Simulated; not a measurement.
# Ru2, a composed functional: a self-consistent calculation at fixed positions

Program: an electronic-structure code (development build), plane waves with its own PAW datasets. The cell is a known structure type with other elements put in, at an estimated volume. It was generated, and needn't be a real material.

## Input

Lengths are in Å, energies in eV and positions fractional. Keys for the starting density, mixing and convergence are left out.

```yaml
crystal:
  lattice:
    - [1.356779, 2.35001, 0.0]
    - [-1.356779, 2.35001, 0.0]
    - [0.0, 0.0, 4.287245]
  atoms:
    - { symbol: Ru, position: [0.33333, 0.33334, 0.25] }
    - { symbol: Ru, position: [0.66666, 0.66667, 0.75] }
kpoints:
  mp_grid: { grid: [8, 8, 4], shift: [0.0, 0.0, 0.5] }
magnetization:
  spin_polarized: false
scf:
  occupations: { method: fermi_dirac }
  lower_state_search: "off"
hamiltonian:
  pseudopotentials: { kind: paw }
  xc: { exchange: r2scan, correlation: pbe }
basis:
  ecutwfc: 500
```

## Result

- Free energy: -11780.2609 eV per cell, -5890.1304 eV per atom (its zero depends on the PAW datasets)
- Energy extrapolated to zero smearing: -11780.2366 eV per cell
- Valence electrons: 32
- k-points at the start of the run: 20
- Spin: not polarised

Electrons near each atom are the smooth valence density's integral over a sphere (radii in Å: Ru 1.40). The spheres may overlap, only waves up to 11 Å⁻¹ are summed, and the values aren't ionic charges.

| Atom | Electrons |
|---|---|
| Ru 1 | 15.42 |
| Ru 2 | 15.42 |

Long-wave Fourier components of the smooth valence density, as its integral over the cell times exp(-iG·r), in electrons:

| h k l | d, Å | Re | Im |
|---|---|---|---|
| 0 1 0 | 2.350 | -7.31 | 0.00 |
| 1 0 0 | 2.350 | -7.31 | 0.00 |
| 1 1 0 | 2.350 | -7.31 | 0.00 |
| 0 0 2 | 2.144 | -12.8 | 0.00 |
| 0 1 1 | 2.061 | -10.4 | 0.00 |
| 0 1 -1 | 2.061 | 10.4 | 0.00 |
| 1 0 1 | 2.061 | -10.4 | 0.00 |
| 1 0 -1 | 2.061 | 10.4 | 0.00 |
| 1 1 1 | 2.061 | 10.4 | 0.00 |
| 1 1 -1 | 2.061 | -10.4 | 0.00 |
| 0 1 2 | 1.584 | 3.57 | 0.00 |
| 0 1 -2 | 1.584 | 3.57 | 0.00 |
| 1 0 2 | 1.584 | 3.57 | 0.00 |
| 1 0 -2 | 1.584 | 3.57 | 0.00 |

This state isn't known to be the ground state.
